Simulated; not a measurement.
# RhO6In3, PBE: a self-consistent calculation at fixed positions

Program: an electronic-structure code (development build), plane waves with its own PAW datasets. The cell is a known structure type with other elements put in, at an estimated volume. It was generated, and needn't be a real material.

## Input

Lengths are in Å, energies in eV and positions fractional. Keys for the starting density, mixing and convergence are left out.

```yaml
crystal:
  lattice:
    - [3.58068, 0.0, 0.0]
    - [-0.077604, 5.409179, 0.0]
    - [-1.52665, -0.13245, 6.620301]
  atoms:
    - { symbol: Rh, position: [0.0, 0.0, 0.0] }
    - { symbol: O, position: [0.13, 0.797, 0.793] }
    - { symbol: O, position: [0.87, 0.203, 0.207] }
    - { symbol: O, position: [0.162, 0.303, 0.885] }
    - { symbol: O, position: [0.838, 0.697, 0.115] }
    - { symbol: In, position: [0.0, 0.0, 0.5] }
    - { symbol: In, position: [0.3886, 0.4763, 0.2362] }
    - { symbol: In, position: [0.6114, 0.5237, 0.7638] }
    - { symbol: O, position: [0.484, 0.741, 0.478] }
    - { symbol: O, position: [0.516, 0.259, 0.522] }
kpoints:
  mp_grid: { grid: [5, 4, 3], shift: [0.0, 0.0, 0.0] }
magnetization:
  spin_polarized: false
scf:
  occupations: { method: fermi_dirac, width: 0.0165 }
  lower_state_search: "off"
hamiltonian:
  pseudopotentials: { kind: paw }
  xc: pbe
basis:
  ecutwfc: 420
```

## Result

- Free energy: -26597.0711 eV per cell, -2659.7071 eV per atom (its zero depends on the PAW datasets)
- Energy extrapolated to zero smearing: -26597.0639 eV per cell
- Valence electrons: 92
- k-points at the start of the run: 31
- Spin: not polarised

Electrons near each atom are the smooth valence density's integral over a sphere (radii in Å: Rh 1.40, O 0.95, In 1.40). The spheres may overlap, only waves up to 11 Å⁻¹ are summed, and the values aren't ionic charges.

| Atom | Electrons |
|---|---|
| Rh 1 | 16.76 |
| O 2 | 5.67 |
| O 3 | 5.67 |
| O 4 | 5.62 |
| O 5 | 5.62 |
| In 6 | 11.36 |
| In 7 | 11.42 |
| In 8 | 11.42 |
| O 9 | 5.65 |
| O 10 | 5.65 |

Long-wave Fourier components of the smooth valence density, as its integral over the cell times exp(-iG·r), in electrons:

| h k l | d, Å | Re | Im |
|---|---|---|---|
| 0 0 1 | 6.620 | 6.18 | 0.00 |
| 0 1 0 | 5.408 | 3.12 | 0.00 |
| 0 1 -1 | 4.230 | 5.31 | 0.00 |
| 0 1 1 | 4.148 | -3.51 | 0.00 |
| 1 0 0 | 3.489 | 9.15 | 0.00 |
| 1 0 -1 | 3.420 | 16.0 | 0.00 |
| 0 0 2 | 3.310 | 5.79 | 0.00 |
| 1 -1 0 | 2.957 | 31.2 | 0.00 |
| 1 1 0 | 2.907 | 27.9 | 0.00 |
| 1 -1 -1 | 2.901 | -4.32 | 0.00 |
| 1 1 -1 | 2.880 | -9.08 | 0.00 |
| 0 1 -2 | 2.849 | 27.2 | 0.00 |
| 1 0 1 | 2.834 | 16.9 | 0.00 |
| 0 1 2 | 2.799 | 29.0 | 0.00 |

This state isn't known to be the ground state.
